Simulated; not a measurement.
# ClLuO4Bi2, PBE: a self-consistent calculation at fixed positions

Program: an electronic-structure code (development build), plane waves with its own PAW datasets. The cell matches entry 1526508 of the Crystallography Open Database, at 0.968 times its volume per atom.

## Input

Lengths are in Å, energies in eV and positions fractional. Keys for the starting density, mixing and convergence are left out.

```yaml
crystal:
  lattice:
    - [3.78130076, 0.0, 0.0]
    - [0.0, 3.78130076, 0.0]
    - [0.0, 0.0, 8.75894527]
  atoms:
    - { symbol: Cl, position: [0.0, 0.0, 0.5] }
    - { symbol: Lu, position: [0.0, 0.0, 0.0] }
    - { symbol: O, position: [0.5, 0.0, 0.848] }
    - { symbol: O, position: [0.0, 0.5, 0.848] }
    - { symbol: O, position: [0.5, 0.0, 0.152] }
    - { symbol: O, position: [0.0, 0.5, 0.152] }
    - { symbol: Bi, position: [0.5, 0.5, 0.7193] }
    - { symbol: Bi, position: [0.5, 0.5, 0.2807] }
kpoints:
  mp_grid: { grid: [5, 5, 2], shift: [0.5, 0.5, 0.5] }
magnetization:
  spin_polarized: false
scf:
  occupations: { method: fermi_dirac }
  lower_state_search: "off"
hamiltonian:
  pseudopotentials: { kind: paw }
  xc: pbe
basis:
  ecutwfc: 420
```

## Result

- Free energy: -42880.5688 eV per cell, -5360.0711 eV per atom (its zero depends on the PAW datasets)
- Energy extrapolated to zero smearing: -42880.5688 eV per cell
- Valence electrons: 86
- k-points at the start of the run: 6
- Spin: not polarised

Electrons near each atom are the smooth valence density's integral over a sphere (radii in Å: Cl 1.28, Lu 1.40, O 0.95, Bi 1.40). The spheres may overlap, only waves up to 11 Å⁻¹ are summed, and the values aren't ionic charges.

| Atom | Electrons |
|---|---|
| Cl 1 | 6.21 |
| Lu 2 | 23.05 |
| O 3 | 5.74 |
| O 4 | 5.74 |
| O 5 | 5.74 |
| O 6 | 5.74 |
| Bi 7 | 12.82 |
| Bi 8 | 12.82 |

Long-wave Fourier components of the smooth valence density, as its integral over the cell times exp(-iG·r), in electrons:

| h k l | d, Å | Re | Im |
|---|---|---|---|
| 0 0 1 | 8.759 | 25.4 | 0.00 |
| 0 0 2 | 4.380 | -1.17 | 0.00 |
| 0 1 0 | 3.781 | 4.76 | 0.00 |
| 1 0 0 | 3.781 | 4.76 | 0.00 |
| 0 1 1 | 3.472 | 18.0 | 0.00 |
| 0 1 -1 | 3.472 | 18.0 | 0.00 |
| 1 0 1 | 3.472 | 18.0 | 0.00 |
| 1 0 -1 | 3.472 | 18.0 | 0.00 |
| 0 0 3 | 2.920 | 4.82 | 0.00 |
| 0 1 2 | 2.862 | 33.9 | 0.00 |
| 0 1 -2 | 2.862 | 33.9 | 0.00 |
| 1 0 2 | 2.862 | 33.9 | 0.00 |
| 1 0 -2 | 2.862 | 33.9 | 0.00 |
| 1 1 0 | 2.674 | 16.0 | 0.00 |

This state isn't known to be the ground state.
